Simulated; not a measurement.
# P4Nb4Zr4, r2SCAN: a self-consistent calculation at fixed positions

Program: an electronic-structure code (development build), plane waves with its own PAW datasets. The cell is strained, with displaced atoms. It was generated, and needn't be a real material.

## Input

Lengths are in Å, energies in eV and positions fractional. Keys for the starting density, mixing and convergence are left out.

```yaml
crystal:
  lattice:
    - [7.40475, 0.097213, 0.076721]
    - [0.050407, 3.582206, -0.0263]
    - [0.092886, -0.061409, 8.446637]
  atoms:
    - { symbol: P, position: [0.264447, 0.243616, 0.637206] }
    - { symbol: P, position: [0.270934, 0.753869, 0.134014] }
    - { symbol: P, position: [0.742655, 0.357632, 0.873175] }
    - { symbol: P, position: [0.708829, 0.700029, 0.381956] }
    - { symbol: Nb, position: [0.135328, 0.217819, 0.894919] }
    - { symbol: Nb, position: [0.378638, 0.698516, 0.458779] }
    - { symbol: Nb, position: [0.618104, 0.236763, 0.569828] }
    - { symbol: Nb, position: [0.865, 0.695128, 0.061356] }
    - { symbol: Zr, position: [0.032776, 0.272912, 0.310588] }
    - { symbol: Zr, position: [0.479447, 0.772443, 0.833707] }
    - { symbol: Zr, position: [0.536542, 0.283275, 0.186736] }
    - { symbol: Zr, position: [0.001419, 0.781155, 0.656828] }
kpoints:
  mp_grid: { grid: [3, 5, 2], shift: [0.0, 0.0, 0.0] }
magnetization:
  spin_polarized: false
scf:
  occupations: { method: fermi_dirac }
  lower_state_search: "off"
hamiltonian:
  pseudopotentials: { kind: paw }
  xc: r2scan
basis:
  ecutwfc: 500
```

## Result

- Free energy: -38080.5199 eV per cell, -3173.3767 eV per atom (its zero depends on the PAW datasets)
- Energy extrapolated to zero smearing: -38080.4191 eV per cell
- Valence electrons: 120
- k-points at the start of the run: 16
- Spin: not polarised

Electrons near each atom are the smooth valence density's integral over a sphere (radii in Å: P 1.39, Nb 1.40, Zr 1.40). The spheres may overlap, only waves up to 11 Å⁻¹ are summed, and the values aren't ionic charges.

| Atom | Electrons |
|---|---|
| P 1 | 5.20 |
| P 2 | 4.63 |
| P 3 | 5.00 |
| P 4 | 4.95 |
| Nb 5 | 11.44 |
| Nb 6 | 11.66 |
| Nb 7 | 11.61 |
| Nb 8 | 11.48 |
| Zr 9 | 9.89 |
| Zr 10 | 10.09 |
| Zr 11 | 10.06 |
| Zr 12 | 10.07 |

Long-wave Fourier components of the smooth valence density, as its integral over the cell times exp(-iG·r), in electrons:

| h k l | d, Å | Re | Im |
|---|---|---|---|
| 0 0 1 | 8.444 | -2.33 | 3.42 |
| 1 0 0 | 7.401 | -3.70 | -1.50 |
| 1 0 1 | 5.627 | 14.2 | 3.25 |
| 1 0 -1 | 5.507 | 5.77 | 1.97 |
| 0 0 2 | 4.222 | 3.38 | -0.63 |
| 1 0 2 | 3.702 | 7.10 | 2.84 |
| 2 0 0 | 3.701 | 16.9 | -4.86 |
| 1 0 -2 | 3.634 | -13.7 | 2.83 |
| 0 1 0 | 3.581 | -5.42 | -0.22 |
| 2 0 1 | 3.417 | 2.59 | 1.81 |
| 2 0 -1 | 3.363 | -8.95 | 2.62 |
| 0 1 -1 | 3.315 | 4.62 | -5.96 |
| 0 1 1 | 3.279 | -5.27 | 6.68 |
| 1 1 0 | 3.259 | 1.51 | -3.85 |

This state isn't known to be the ground state.
